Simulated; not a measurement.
# C4Nd2, r2SCAN +U: a self-consistent calculation at fixed positions

Program: an electronic-structure code (development build), plane waves with its own PAW datasets. The cell is a slab in vacuum. It was generated, and needn't be a real material.

## Input

Lengths are in Å, energies in eV and positions fractional. Keys for the starting density, mixing and convergence are left out.

```yaml
crystal:
  lattice:
    - [3.776118, 0.0, 0.0]
    - [-0.000616, -3.776426, 0.0]
    - [0.0, 0.0, 21.50217737]
  atoms:
    - { symbol: C, position: [0.728226, 0.751686, 0.45879765] }
    - { symbol: C, position: [0.240803, 0.241412, 0.6046912] }
    - { symbol: C, position: [0.739692, 0.749417, 0.3953088] }
    - { symbol: C, position: [0.252484, 0.273111, 0.54862994] }
    - { symbol: Nd, position: [0.236584, 0.262555, 0.42855813], spin: 3.0 }
    - { symbol: Nd, position: [0.751967, 0.744081, 0.5748387], spin: 3.0 }
kpoints:
  mp_grid: { grid: [5, 5, 1], shift: [0.0, 0.0, 0.0] }
magnetization:
  spin_polarized: true
scf:
  occupations: { method: methfessel_paxton, width: 0.1616 }
hamiltonian:
  pseudopotentials: { kind: paw }
  xc: r2scan
  hubbard:
    projectors: all-electron-ortho-atomic
    sites: [{ species: Nd, l: f, u_eff: 4.62 }]
efield:
  axis: 3
  dipole_correction: true
basis:
  ecutwfc: 500
```

## Result

- Free energy: -15696.1561 eV per cell, -2616.0260 eV per atom (its zero depends on the PAW datasets)
- Energy extrapolated to zero smearing: -15696.1575 eV per cell
- Valence electrons: 44
- k-points at the start of the run: 13
- Spin: collinear
- Total spin moment of the cell: about 6.3 μB

Electrons near each atom are the smooth valence density's integral over a sphere (radii in Å: C 1.06, Nd 1.40). The spheres may overlap, only waves up to 11 Å⁻¹ are summed, and the values aren't ionic charges. The spin moments are the program's own, from other spheres that don't overlap.

| Atom | Electrons | Spin moment, μB |
|---|---|---|
| C 1 | 4.10 | -0.02 |
| C 2 | 4.39 | 0.00 |
| C 3 | 4.01 | 0.00 |
| C 4 | 4.45 | -0.01 |
| Nd 5 | 11.41 | 2.99 |
| Nd 6 | 11.45 | 2.99 |

Long-wave Fourier components of the smooth valence density, as its integral over the cell times exp(-iG·r), in electrons:

| h k l | d, Å | Re | Im |
|---|---|---|---|
| 0 0 1 | 21.502 | -38.5 | 0.43 |
| 0 0 2 | 10.751 | 24.2 | -0.64 |
| 0 0 3 | 7.167 | -6.55 | 0.50 |
| 0 0 4 | 5.375 | -8.47 | -0.06 |
| 0 0 5 | 4.300 | 17.1 | -0.51 |
| 0 1 0 | 3.776 | -1.21 | 0.03 |
| 1 0 0 | 3.776 | 0.34 | -0.03 |
| 0 1 1 | 3.720 | -0.76 | 0.14 |
| 0 1 -1 | 3.720 | 2.99 | -0.12 |
| 1 0 1 | 3.719 | -2.15 | 0.13 |
| 1 0 -1 | 3.719 | 1.61 | 0.00 |
| 0 0 6 | 3.584 | -18.8 | 1.02 |
| 0 1 2 | 3.563 | 3.00 | -0.28 |
| 0 1 -2 | 3.563 | -4.70 | 0.08 |

This state isn't known to be the ground state. An open f shell has many self-consistent states, and a run often ends in a higher one.
